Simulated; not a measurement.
# Ru2AlNb, a composed functional: a self-consistent calculation at fixed positions

Program: an electronic-structure code (development build), plane waves with its own PAW datasets. The cell is strained, with displaced atoms. It was generated, and needn't be a real material.

## Input

Lengths are in Å, energies in eV and positions fractional. Keys for the starting density, mixing and convergence are left out.

```yaml
crystal:
  lattice:
    - [0.001389, 3.005738, 3.104134]
    - [3.120826, -0.013842, 3.119365]
    - [3.083186, 2.983328, 0.023799]
  atoms:
    - { symbol: Ru, position: [0.255581, 0.27966, 0.26061], spin: 2.0 }
    - { symbol: Ru, position: [0.741665, 0.766811, 0.699708], spin: -2.0 }
    - { symbol: Al, position: [0.029172, 0.971157, 0.949389] }
    - { symbol: Nb, position: [0.536705, 0.46364, 0.48314], spin: 1.0 }
kpoints:
  mp_grid: { grid: [3, 3, 3], shift: [0, 0, 0] }
magnetization:
  spin_polarized: true
scf:
  occupations: { method: methfessel_paxton, width: 0.0123 }
hamiltonian:
  pseudopotentials: { kind: paw }
  xc: { exchange: pbesol, correlation: pbesol, exx: { coeff: 0.082 } }
basis:
  ecutwfc: 420
```

## Result

The hybrid ran on the mesh above. Its free energy and density were then corrected to a 5×5×5 mesh, by adding the change that a PBEsol run showed between the two meshes.

- Free energy: -16674.3371 eV per cell, -4168.5843 eV per atom (its zero depends on the PAW datasets)
- Valence electrons: 48
- k-points at the start of the run: 14
- Spin: collinear, with every site's spin moment under 0.01 μB

Electrons near each atom are the smooth valence density's integral over a sphere (radii in Å: Ru 1.40, Al 1.40, Nb 1.40). The spheres may overlap, only waves up to 11 Å⁻¹ are summed, and the values aren't ionic charges.

| Atom | Electrons |
|---|---|
| Ru 1 | 15.55 |
| Ru 2 | 15.49 |
| Al 3 | 2.66 |
| Nb 4 | 11.69 |

Long-wave Fourier components of the smooth valence density, as the integral over the cell of the density times exp(-iG·r), in electrons:

| h k l | d, Å | Re | Im |
|---|---|---|---|
| 0 1 0 | 3.566 | -7.77 | -1.53 |
| 1 1 1 | 3.544 | -0.97 | -0.61 |
| 1 0 0 | 3.544 | -7.80 | 1.64 |
| 0 0 1 | 3.509 | -11.2 | -1.06 |
| 0 1 1 | 3.101 | -12.3 | 3.10 |
| 1 1 0 | 3.100 | -12.1 | 2.73 |
| 1 0 1 | 3.001 | -11.4 | -3.30 |
| 1 2 1 | 2.206 | 16.6 | -0.60 |
| 1 0 -1 | 2.179 | 17.0 | -2.90 |
| 1 -1 0 | 2.170 | 16.7 | 0.16 |
| 2 1 1 | 2.159 | 16.4 | -0.59 |
| 0 1 -1 | 2.153 | 16.4 | -2.89 |
| 1 1 2 | 2.144 | 15.3 | 2.09 |
| 0 2 1 | 1.876 | -0.12 | -2.25 |

This state isn't known to be the ground state.
